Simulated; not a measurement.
# GaTiCo2, PBE: a self-consistent calculation at fixed positions

Program: an electronic-structure code (development build), plane waves with its own PAW datasets. The cell is a known structure type with other elements put in, then strained and with its atoms displaced. It was generated, and needn't be a real material.

## Input

Lengths are in Å, energies in eV and positions fractional. Keys for the starting density, mixing and convergence are left out.

```yaml
crystal:
  lattice:
    - [0.03566, 2.893223, 2.968524]
    - [2.921881, -0.022523, 3.026706]
    - [2.86695, 2.896474, 0.032408]
  atoms:
    - { symbol: Ga, position: [0.941753, 0.998173, 0.019206] }
    - { symbol: Ti, position: [0.562673, 0.621255, 0.379211] }
    - { symbol: Co, position: [0.295094, 0.258637, 0.207372] }
    - { symbol: Co, position: [0.733335, 0.714511, 0.735721] }
kpoints:
  mp_grid: { grid: [5, 5, 5], shift: [0.5, 0.5, 0.5] }
magnetization:
  spin_polarized: false
scf:
  occupations: { method: cold, width: 0.0602 }
  lower_state_search: "off"
hamiltonian:
  pseudopotentials: { kind: paw }
  xc: pbe
basis:
  ecutwfc: 420
```

## Result

- Free energy: -16534.3212 eV per cell, -4133.5803 eV per atom (its zero depends on the PAW datasets)
- Energy extrapolated to zero smearing: -16534.3205 eV per cell
- Valence electrons: 59
- k-points at the start of the run: 63
- Spin: not polarised

Electrons near each atom are the smooth valence density's integral over a sphere (radii in Å: Ga 1.40, Ti 1.40, Co 1.39). The spheres may overlap, only waves up to 11 Å⁻¹ are summed, and the values aren't ionic charges.

| Atom | Electrons |
|---|---|
| Ga 1 | 12.80 |
| Ti 2 | 11.73 |
| Co 3 | 17.15 |
| Co 4 | 17.19 |

Long-wave Fourier components of the smooth valence density, as the integral over the cell of the density times exp(-iG·r), in electrons:

| h k l | d, Å | Re | Im |
|---|---|---|---|
| 0 1 0 | 3.424 | 0.20 | 5.41 |
| 1 1 1 | 3.389 | 8.39 | 6.73 |
| 0 0 1 | 3.339 | 6.15 | -6.24 |
| 1 0 0 | 3.335 | -3.52 | 6.99 |
| 1 1 0 | 2.980 | -12.5 | -3.25 |
| 1 0 1 | 2.906 | -9.28 | 2.56 |
| 0 1 1 | 2.876 | -7.91 | -7.48 |
| 1 2 1 | 2.102 | 26.8 | 1.99 |
| 0 1 -1 | 2.090 | 26.5 | -5.91 |
| 2 1 1 | 2.072 | 27.0 | 2.08 |
| 1 -1 0 | 2.051 | 30.5 | 0.85 |
| 1 0 -1 | 2.038 | 26.1 | -6.17 |
| 1 1 2 | 2.037 | 29.5 | 9.31 |
| 1 2 0 | 1.808 | 15.2 | 7.04 |

This state isn't known to be the ground state. Spin polarisation was switched off, and a magnetic state may lie much lower.
